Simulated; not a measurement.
# Ho2B4C4, PBE: a self-consistent calculation at fixed positions

Program: an electronic-structure code (development build), plane waves with its own PAW datasets. The cell matches entry 1526167 of the Crystallography Open Database, at 1.040 times its volume per atom.

## Input

Lengths are in Å, energies in eV and positions fractional. Keys for the starting density, mixing and convergence are left out.

```yaml
crystal:
  lattice:
    - [5.410972, 0.0, 0.0]
    - [0.0, 5.410972, 0.0]
    - [0.0, 0.0, 3.582158]
  atoms:
    - { symbol: Ho, position: [0.0, 0.0, 0.0] }
    - { symbol: Ho, position: [0.5, 0.5, 0.0] }
    - { symbol: B, position: [0.3626, 0.8626, 0.5] }
    - { symbol: B, position: [0.1374, 0.3626, 0.5] }
    - { symbol: B, position: [0.6374, 0.1374, 0.5] }
    - { symbol: B, position: [0.8626, 0.6374, 0.5] }
    - { symbol: C, position: [0.162, 0.662, 0.5] }
    - { symbol: C, position: [0.338, 0.162, 0.5] }
    - { symbol: C, position: [0.838, 0.338, 0.5] }
    - { symbol: C, position: [0.662, 0.838, 0.5] }
kpoints:
  mp_grid: { grid: [4, 4, 5], shift: [0.0, 0.0, 0.0] }
magnetization:
  spin_polarized: false
scf:
  occupations: { method: fermi_dirac }
  lower_state_search: "off"
hamiltonian:
  pseudopotentials: { kind: paw }
  xc: pbe
basis:
  ecutwfc: 420
```

## Result

- Free energy: -24265.6785 eV per cell, -2426.5678 eV per atom (its zero depends on the PAW datasets)
- Energy extrapolated to zero smearing: -24265.0295 eV per cell
- Valence electrons: 70
- k-points at the start of the run: 18
- Spin: not polarised

Electrons near each atom are the smooth valence density's integral over a sphere (radii in Å: Ho 1.40, B 1.15, C 1.06). The spheres may overlap, only waves up to 11 Å⁻¹ are summed, and the values aren't ionic charges.

| Atom | Electrons |
|---|---|
| Ho 1 | 19.04 |
| Ho 2 | 19.04 |
| B 3 | 3.72 |
| B 4 | 3.72 |
| B 5 | 3.72 |
| B 6 | 3.72 |
| C 7 | 4.25 |
| C 8 | 4.25 |
| C 9 | 4.25 |
| C 10 | 4.25 |

Long-wave Fourier components of the smooth valence density, as its integral over the cell times exp(-iG·r), in electrons:

| h k l | d, Å | Re | Im |
|---|---|---|---|
| 1 1 0 | 3.826 | 25.0 | 0.00 |
| 1 -1 0 | 3.826 | 25.0 | 0.00 |
| 0 0 1 | 3.582 | 12.1 | 0.00 |
| 0 2 0 | 2.705 | 20.4 | 0.00 |
| 2 0 0 | 2.705 | 20.4 | 0.00 |
| 1 1 1 | 2.615 | 28.6 | 0.00 |
| 1 1 -1 | 2.615 | 28.6 | 0.00 |
| 1 -1 1 | 2.615 | 28.6 | 0.00 |
| 1 -1 -1 | 2.615 | 28.6 | 0.00 |
| 1 2 0 | 2.420 | -2.89 | 0.00 |
| 1 -2 0 | 2.420 | 2.89 | 0.00 |
| 2 1 0 | 2.420 | 2.89 | 0.00 |
| 2 -1 0 | 2.420 | -2.89 | 0.00 |
| 0 2 1 | 2.159 | 23.8 | 0.00 |

This state isn't known to be the ground state.
